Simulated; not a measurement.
# Dy4In2Ge4, PBE: a self-consistent calculation at fixed positions

Program: an electronic-structure code (development build), plane waves with its own PAW datasets. The cell is strained, with displaced atoms. It was generated, and needn't be a real material.

## Input

Lengths are in Å, energies in eV and positions fractional. Keys for the starting density, mixing and convergence are left out.

```yaml
crystal:
  lattice:
    - [7.074015, -0.024756, -0.137371]
    - [-0.024756, 7.401601, 0.067934]
    - [-0.078502, 0.038822, 3.989234]
  atoms:
    - { symbol: Dy, position: [0.149719, 0.690286, 0.505133] }
    - { symbol: Dy, position: [0.289438, 0.209125, 0.417587] }
    - { symbol: Dy, position: [0.834011, 0.29877, 0.428525] }
    - { symbol: Dy, position: [0.667964, 0.795253, 0.469443] }
    - { symbol: In, position: [0.994851, 0.949553, 0.977924] }
    - { symbol: In, position: [0.527451, 0.493877, 0.960475] }
    - { symbol: Ge, position: [0.364219, 0.857896, 0.97208] }
    - { symbol: Ge, position: [0.119737, 0.416467, 0.980281] }
    - { symbol: Ge, position: [0.597922, 0.088469, 0.02503] }
    - { symbol: Ge, position: [0.887645, 0.623528, 0.053903] }
kpoints:
  mp_grid: { grid: [3, 3, 5], shift: [0.0, 0.5, 0.5] }
magnetization:
  spin_polarized: false
scf:
  occupations: { method: fermi_dirac }
  lower_state_search: "off"
hamiltonian:
  pseudopotentials: { kind: paw }
  xc: pbe
basis:
  ecutwfc: 420
```

## Result

- Free energy: -70786.6614 eV per cell, -7078.6661 eV per atom (its zero depends on the PAW datasets)
- Energy extrapolated to zero smearing: -70785.1907 eV per cell
- Valence electrons: 162
- k-points at the start of the run: 23
- Spin: not polarised

Electrons near each atom are the smooth valence density's integral over a sphere (radii in Å: Dy 1.40, In 1.40, Ge 1.40). The spheres may overlap, only waves up to 11 Å⁻¹ are summed, and the values aren't ionic charges.

| Atom | Electrons |
|---|---|
| Dy 1 | 18.20 |
| Dy 2 | 18.01 |
| Dy 3 | 17.99 |
| Dy 4 | 18.08 |
| In 5 | 11.68 |
| In 6 | 11.55 |
| Ge 7 | 13.22 |
| Ge 8 | 13.38 |
| Ge 9 | 13.13 |
| Ge 10 | 13.51 |

Long-wave Fourier components of the smooth valence density, as its integral over the cell times exp(-iG·r), in electrons:

| h k l | d, Å | Re | Im |
|---|---|---|---|
| 0 1 0 | 7.401 | -4.36 | 8.56 |
| 1 0 0 | 7.070 | 6.83 | -1.18 |
| 1 -1 0 | 5.128 | -14.6 | -1.05 |
| 1 1 0 | 5.096 | -19.0 | 2.83 |
| 0 0 1 | 3.986 | 5.32 | -15.0 |
| 0 2 0 | 3.700 | -23.1 | 4.57 |
| 0 1 1 | 3.537 | -9.01 | 3.45 |
| 2 0 0 | 3.535 | -9.61 | -8.60 |
| 1 0 -1 | 3.532 | -11.1 | 1.68 |
| 0 1 -1 | 3.482 | 10.9 | 4.77 |
| 1 0 1 | 3.416 | 1.72 | -2.82 |
| 1 -2 0 | 3.287 | -1.28 | 2.11 |
| 1 2 0 | 3.270 | -4.15 | 2.84 |
| 1 -1 -1 | 3.212 | 0.77 | -6.17 |

This state isn't known to be the ground state.
